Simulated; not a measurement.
# Sb4Mo4Ru4, PBE: a self-consistent calculation at fixed positions

Program: an electronic-structure code (development build), plane waves with its own PAW datasets. The cell is a known structure type with other elements put in, at an estimated volume. It was generated, and needn't be a real material.

## Input

Lengths are in Å, energies in eV and positions fractional. Keys for the starting density, mixing and convergence are left out.

```yaml
crystal:
  lattice:
    - [6.380729, 0.0, 0.0]
    - [0.0, 4.073824, 0.0]
    - [0.0, 0.0, 7.341291]
  atoms:
    - { symbol: Sb, position: [0.7567, 0.25, 0.3823] }
    - { symbol: Sb, position: [0.7433, 0.75, 0.8823] }
    - { symbol: Sb, position: [0.2567, 0.25, 0.1177] }
    - { symbol: Sb, position: [0.2433, 0.75, 0.6177] }
    - { symbol: Mo, position: [0.0262, 0.25, 0.8295] }
    - { symbol: Mo, position: [0.4738, 0.75, 0.3295] }
    - { symbol: Mo, position: [0.5262, 0.25, 0.6705] }
    - { symbol: Mo, position: [0.9738, 0.75, 0.1705] }
    - { symbol: Ru, position: [0.1418, 0.25, 0.4325] }
    - { symbol: Ru, position: [0.3582, 0.75, 0.9325] }
    - { symbol: Ru, position: [0.6418, 0.25, 0.0675] }
    - { symbol: Ru, position: [0.8582, 0.75, 0.5675] }
kpoints:
  mp_grid: { grid: [3, 5, 3], shift: [0.5, 0.0, 0.5] }
magnetization:
  spin_polarized: false
scf:
  occupations: { method: fermi_dirac, width: 0.0265 }
  lower_state_search: "off"
hamiltonian:
  pseudopotentials: { kind: paw }
  xc: pbe
basis:
  ecutwfc: 420
```

## Result

- Free energy: -69272.2719 eV per cell, -5772.6893 eV per atom (its zero depends on the PAW datasets)
- Energy extrapolated to zero smearing: -69272.2556 eV per cell
- Valence electrons: 180
- k-points at the start of the run: 12
- Spin: not polarised

Electrons near each atom are the smooth valence density's integral over a sphere (radii in Å: Sb 1.40, Mo 1.40, Ru 1.40). The spheres may overlap, only waves up to 11 Å⁻¹ are summed, and the values aren't ionic charges.

| Atom | Electrons |
|---|---|
| Sb 1 | 13.87 |
| Sb 2 | 13.87 |
| Sb 3 | 13.87 |
| Sb 4 | 13.87 |
| Mo 5 | 12.66 |
| Mo 6 | 12.66 |
| Mo 7 | 12.66 |
| Mo 8 | 12.66 |
| Ru 9 | 15.62 |
| Ru 10 | 15.62 |
| Ru 11 | 15.62 |
| Ru 12 | 15.62 |

Long-wave Fourier components of the smooth valence density, as its integral over the cell times exp(-iG·r), in electrons:

| h k l | d, Å | Re | Im |
|---|---|---|---|
| 1 0 1 | 4.816 | -10.7 | 0.00 |
| 1 0 -1 | 4.816 | -10.7 | 0.00 |
| 0 0 2 | 3.671 | 13.9 | 0.00 |
| 0 1 1 | 3.562 | -13.9 | 0.00 |
| 0 1 -1 | 3.562 | 13.9 | 0.00 |
| 2 0 0 | 3.190 | -14.6 | 0.00 |
| 1 0 2 | 3.182 | -8.51 | 0.00 |
| 1 0 -2 | 3.182 | 8.51 | 0.00 |
| 1 1 1 | 3.110 | -1.16 | 0.00 |
| 1 1 -1 | 3.110 | -1.16 | 0.00 |
| 1 -1 1 | 3.110 | 1.16 | 0.00 |
| 1 -1 -1 | 3.110 | 1.16 | 0.00 |
| 2 0 1 | 2.926 | -4.84 | 0.00 |
| 2 0 -1 | 2.926 | 4.84 | 0.00 |

This state isn't known to be the ground state.
